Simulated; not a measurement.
# K2H8B2, r2SCAN: a self-consistent calculation at fixed positions

Program: an electronic-structure code (development build), plane waves with its own PAW datasets. The cell is strained, with displaced atoms. It was generated, and needn't be a real material.

## Input

Lengths are in Å, energies in eV and positions fractional. Keys for the starting density, mixing and convergence are left out.

```yaml
crystal:
  lattice:
    - [4.760427, -0.004005, -0.000424]
    - [-0.004005, 4.760026, -0.000879]
    - [-0.000594, -0.001233, 6.684412]
  atoms:
    - { symbol: K, position: [0.750774, 0.25714, 0.255425] }
    - { symbol: K, position: [0.254345, 0.743292, 0.751221] }
    - { symbol: H, position: [0.239622, 0.534183, 0.145558] }
    - { symbol: H, position: [0.959513, 0.253654, 0.655554] }
    - { symbol: H, position: [0.245688, 0.971076, 0.143198] }
    - { symbol: H, position: [0.544429, 0.255615, 0.649034] }
    - { symbol: H, position: [0.755393, 0.461204, 0.860948] }
    - { symbol: H, position: [0.454657, 0.747527, 0.361887] }
    - { symbol: H, position: [0.759249, 0.029396, 0.857204] }
    - { symbol: H, position: [0.036722, 0.738515, 0.352053] }
    - { symbol: B, position: [0.739676, 0.243546, 0.756077] }
    - { symbol: B, position: [0.262743, 0.74346, 0.252126] }
kpoints:
  mp_grid: { grid: [4, 4, 3], shift: [0.5, 0.5, 0.0] }
magnetization:
  spin_polarized: false
scf:
  occupations: { method: methfessel_paxton, width: 0.1192 }
  lower_state_search: "off"
hamiltonian:
  pseudopotentials: { kind: paw }
  xc: r2scan
basis:
  ecutwfc: 500
```

## Result

- Free energy: -3530.8448 eV per cell, -294.2371 eV per atom (its zero depends on the PAW datasets)
- Energy extrapolated to zero smearing: -3530.8448 eV per cell
- Valence electrons: 32
- k-points at the start of the run: 24
- Spin: not polarised

Electrons near each atom are the smooth valence density's integral over a sphere (radii in Å: K 1.40, H 0.66, B 1.15). The spheres may overlap, only waves up to 11 Å⁻¹ are summed, and the values aren't ionic charges.

| Atom | Electrons |
|---|---|
| K 1 | 7.81 |
| K 2 | 7.81 |
| H 3 | 0.78 |
| H 4 | 0.77 |
| H 5 | 0.73 |
| H 6 | 0.82 |
| H 7 | 0.76 |
| H 8 | 0.82 |
| H 9 | 0.78 |
| H 10 | 0.76 |
| B 11 | 3.55 |
| B 12 | 3.47 |

Long-wave Fourier components of the smooth valence density, as the integral over the cell of the density times exp(-iG·r), in electrons:

| h k l | d, Å | Re | Im |
|---|---|---|---|
| 0 0 1 | 6.684 | -0.03 | 0.05 |
| 1 0 0 | 4.760 | -0.28 | 0.03 |
| 0 1 0 | 4.760 | -0.70 | -0.04 |
| 0 1 -1 | 3.878 | 5.16 | -0.16 |
| 1 0 -1 | 3.878 | -4.90 | 0.07 |
| 1 0 1 | 3.877 | 5.10 | -0.30 |
| 0 1 1 | 3.877 | -4.99 | 0.27 |
| 1 -1 0 | 3.369 | -16.0 | 0.32 |
| 1 1 0 | 3.363 | 15.9 | -0.07 |
| 0 0 2 | 3.342 | -16.0 | 0.70 |
| 1 -1 1 | 3.009 | -0.23 | -0.01 |
| 1 -1 -1 | 3.008 | 0.62 | -0.04 |
| 1 1 -1 | 3.005 | 0.26 | -0.12 |
| 1 1 1 | 3.004 | -0.60 | 0.12 |

This state isn't known to be the ground state.
